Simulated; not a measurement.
# Sr2O2, PBE: a self-consistent calculation at fixed positions

Program: an electronic-structure code (development build), plane waves with its own PAW datasets. The cell is strained, with displaced atoms. It was generated, and needn't be a real material.

## Input

Lengths are in Å, energies in eV and positions fractional. Keys for the starting density, mixing and convergence are left out.

```yaml
crystal:
  lattice:
    - [-2.543458, -0.159234, 2.625394]
    - [2.43742, 0.018694, 2.519356]
    - [0.177928, 5.372384, -0.14054]
  atoms:
    - { symbol: Sr, position: [0.984405, 0.025312, 0.001881] }
    - { symbol: Sr, position: [0.510335, 0.481422, 0.515825] }
    - { symbol: O, position: [0.012648, 0.026894, 0.501487] }
    - { symbol: O, position: [0.478677, 0.536818, 0.001611] }
kpoints:
  mp_grid: { grid: [5, 5, 4], shift: [0.5, 0.5, 0.5] }
magnetization:
  spin_polarized: false
scf:
  occupations: { method: fermi_dirac }
  lower_state_search: "off"
hamiltonian:
  pseudopotentials: { kind: paw }
  xc: pbe
basis:
  ecutwfc: 420
```

## Result

- Free energy: -8228.9684 eV per cell, -2057.2421 eV per atom (its zero depends on the PAW datasets)
- Energy extrapolated to zero smearing: -8228.9684 eV per cell
- Valence electrons: 32
- k-points at the start of the run: 50
- Spin: not polarised

Electrons near each atom are the smooth valence density's integral over a sphere (radii in Å: Sr 1.40, O 0.95). The spheres may overlap, only waves up to 11 Å⁻¹ are summed, and the values aren't ionic charges.

| Atom | Electrons |
|---|---|
| Sr 1 | 8.16 |
| Sr 2 | 8.17 |
| O 3 | 5.63 |
| O 4 | 5.63 |

Long-wave Fourier components of the smooth valence density, as its integral over the cell times exp(-iG·r), in electrons:

| h k l | d, Å | Re | Im |
|---|---|---|---|
| 0 0 1 | 5.357 | 0.03 | 0.65 |
| 1 0 0 | 3.643 | 0.01 | -0.17 |
| 0 1 0 | 3.503 | 0.03 | -1.21 |
| 1 0 -1 | 3.140 | 0.34 | 0.36 |
| 0 1 1 | 2.949 | 0.22 | 1.19 |
| 0 1 -1 | 2.916 | 0.05 | 2.01 |
| 1 0 1 | 2.900 | -0.01 | -0.51 |
| 0 0 2 | 2.679 | 16.6 | -1.06 |
| 1 1 0 | 2.568 | 15.6 | -1.46 |
| 1 -1 0 | 2.485 | 14.7 | 2.05 |
| 1 1 -1 | 2.364 | 0.12 | -0.10 |
| 1 -1 -1 | 2.314 | -0.34 | 2.07 |
| 1 1 1 | 2.271 | 0.09 | 0.47 |
| 1 0 -2 | 2.252 | 0.04 | -0.77 |

This state isn't known to be the ground state.
